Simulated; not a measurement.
# B2Ir3Er, PBE: a self-consistent calculation at fixed positions

Program: an electronic-structure code (development build), plane waves with its own PAW datasets. The cell matches entry 1510668 of the Crystallography Open Database, at 1.042 times its volume per atom.

## Input

Lengths are in Å, energies in eV and positions fractional. Keys for the starting density, mixing and convergence are left out.

```yaml
crystal:
  lattice:
    - [5.483039, 0.0, 0.0]
    - [2.74152, -4.75369, 0.0]
    - [0.065829, 0.0, -3.142758]
  atoms:
    - { symbol: B, position: [0.333, 0.334, 0.0] }
    - { symbol: B, position: [0.667, 0.666, 0.0] }
    - { symbol: Ir, position: [0.5, 0.5, 0.5] }
    - { symbol: Ir, position: [0.0, 0.5, 0.5] }
    - { symbol: Ir, position: [0.5, 0.0, 0.5] }
    - { symbol: Er, position: [0.0, 0.0, 0.0] }
kpoints:
  mp_grid: { grid: [4, 4, 6], shift: [0.0, 0.0, 0.0] }
magnetization:
  spin_polarized: false
scf:
  occupations: { method: fermi_dirac }
  lower_state_search: "off"
hamiltonian:
  pseudopotentials: { kind: paw }
  xc: pbe
basis:
  ecutwfc: 420
```

## Result

- Free energy: -48207.4331 eV per cell, -8034.5722 eV per atom (its zero depends on the PAW datasets)
- Energy extrapolated to zero smearing: -48207.1137 eV per cell
- Valence electrons: 79
- k-points at the start of the run: 34
- Spin: not polarised

Electrons near each atom are the smooth valence density's integral over a sphere (radii in Å: B 1.15, Ir 1.40, Er 1.40). The spheres may overlap, only waves up to 11 Å⁻¹ are summed, and the values aren't ionic charges.

| Atom | Electrons |
|---|---|
| B 1 | 3.11 |
| B 2 | 3.11 |
| Ir 3 | 16.28 |
| Ir 4 | 16.28 |
| Ir 5 | 16.27 |
| Er 6 | 20.04 |

Long-wave Fourier components of the smooth valence density, as its integral over the cell times exp(-iG·r), in electrons:

| h k l | d, Å | Re | Im |
|---|---|---|---|
| 0 1 0 | 4.754 | 2.44 | 0.00 |
| 1 0 0 | 4.749 | 2.46 | 0.00 |
| 1 1 0 | 4.749 | 2.46 | 0.00 |
| 0 0 1 | 3.143 | -13.2 | 0.00 |
| 1 2 0 | 2.744 | 6.71 | 0.00 |
| 1 -1 0 | 2.744 | 6.71 | 0.00 |
| 2 1 0 | 2.741 | 6.71 | 0.00 |
| 1 0 1 | 2.643 | 20.8 | 0.00 |
| 1 1 1 | 2.643 | 20.8 | 0.00 |
| 0 1 1 | 2.622 | 20.7 | 0.00 |
| 0 1 -1 | 2.622 | 20.7 | 0.00 |
| 1 0 -1 | 2.599 | 20.5 | 0.00 |
| 1 1 -1 | 2.599 | 20.5 | 0.00 |
| 0 2 0 | 2.377 | 33.8 | 0.00 |

This state isn't known to be the ground state.
